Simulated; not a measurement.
# O4Tb2, PBE +U: a self-consistent calculation at fixed positions

Program: an electronic-structure code (development build), plane waves with its own PAW datasets. The cell is a known structure type with other elements put in, at an estimated volume. It was generated, and needn't be a real material.

## Input

Lengths are in Å, energies in eV and positions fractional. Keys for the starting density, mixing and convergence are left out.

```yaml
crystal:
  lattice:
    - [2.79771394, 2.79771394, 5.59542788]
    - [-2.79771394, 2.79771394, 0.0]
    - [2.79771394, 2.79771394, 0.0]
  atoms:
    - { symbol: O, position: [0.25, 0.0, 0.25] }
    - { symbol: O, position: [0.75, 0.5, 0.25] }
    - { symbol: O, position: [0.25, 0.5, 0.75] }
    - { symbol: O, position: [0.75, 0.0, 0.75] }
    - { symbol: Tb, position: [0.0, 0.0, 0.0], spin: 6.0 }
    - { symbol: Tb, position: [0.5, 0.5, 0.0], spin: 6.0 }
kpoints:
  mp_grid: { grid: [3, 5, 6], shift: [0.5, 0.5, 0.0] }
magnetization:
  spin_polarized: true
scf:
  occupations: { method: fermi_dirac }
hamiltonian:
  pseudopotentials: { kind: paw }
  xc: pbe
  hubbard:
    projectors: all-electron-ortho-atomic
    sites:
      - { species: Tb, l: f, u_eff: 4.03 }
      - { species: O, l: p, u_eff: 5.58 }
    v: [{ species: [Tb, O], l: [f, p], v: 0.58, r_cut: 2.907 }]
basis:
  ecutwfc: 420
```

## Result

- Free energy: -22153.5776 eV per cell, -3692.2629 eV per atom (its zero depends on the PAW datasets)
- Energy extrapolated to zero smearing: -22153.5775 eV per cell
- Valence electrons: 62
- k-points at the start of the run: 46 (the crystal's symmetry wasn't imposed)
- Spin: collinear
- Total spin moment of the cell: about 14.0 μB

Electrons near each atom are the smooth valence density's integral over a sphere (radii in Å: O 0.95, Tb 1.40). The spheres may overlap, only waves up to 11 Å⁻¹ are summed, and the values aren't ionic charges. The spin moments are the program's own, from other spheres that don't overlap.

| Atom | Electrons | Spin moment, μB |
|---|---|---|
| O 1 | 5.71 | 0.16 |
| O 2 | 5.71 | 0.16 |
| O 3 | 5.55 | 0.77 |
| O 4 | 5.55 | 0.77 |
| Tb 5 | 16.54 | 5.96 |
| Tb 6 | 16.54 | 5.96 |

Long-wave Fourier components of the smooth valence density, as its integral over the cell times exp(-iG·r), in electrons:

| h k l | d, Å | Re | Im |
|---|---|---|---|
| 1 -1 0 | 3.231 | 24.2 | -0.43 |
| 2 0 1 | 3.231 | 24.2 | 0.43 |
| 0 0 1 | 3.231 | 24.2 | -0.14 |
| 1 1 0 | 3.231 | 24.2 | -0.43 |
| 1 1 1 | 2.798 | 4.31 | -0.02 |
| 2 0 0 | 2.798 | 4.31 | 0.02 |
| 1 -1 1 | 2.798 | 4.31 | -0.02 |
| 0 2 0 | 1.978 | 26.7 | 0.00 |
| 1 -1 -1 | 1.978 | 27.2 | 0.05 |
| 3 1 1 | 1.978 | 26.7 | 0.00 |
| 3 -1 1 | 1.978 | 26.7 | 0.00 |
| 1 1 -1 | 1.978 | 27.2 | 0.05 |
| 2 0 2 | 1.978 | 27.2 | -0.05 |
| 0 2 1 | 1.687 | 11.7 | -0.04 |

This state isn't known to be the ground state. An open f shell has many self-consistent states, and a run often ends in a higher one.
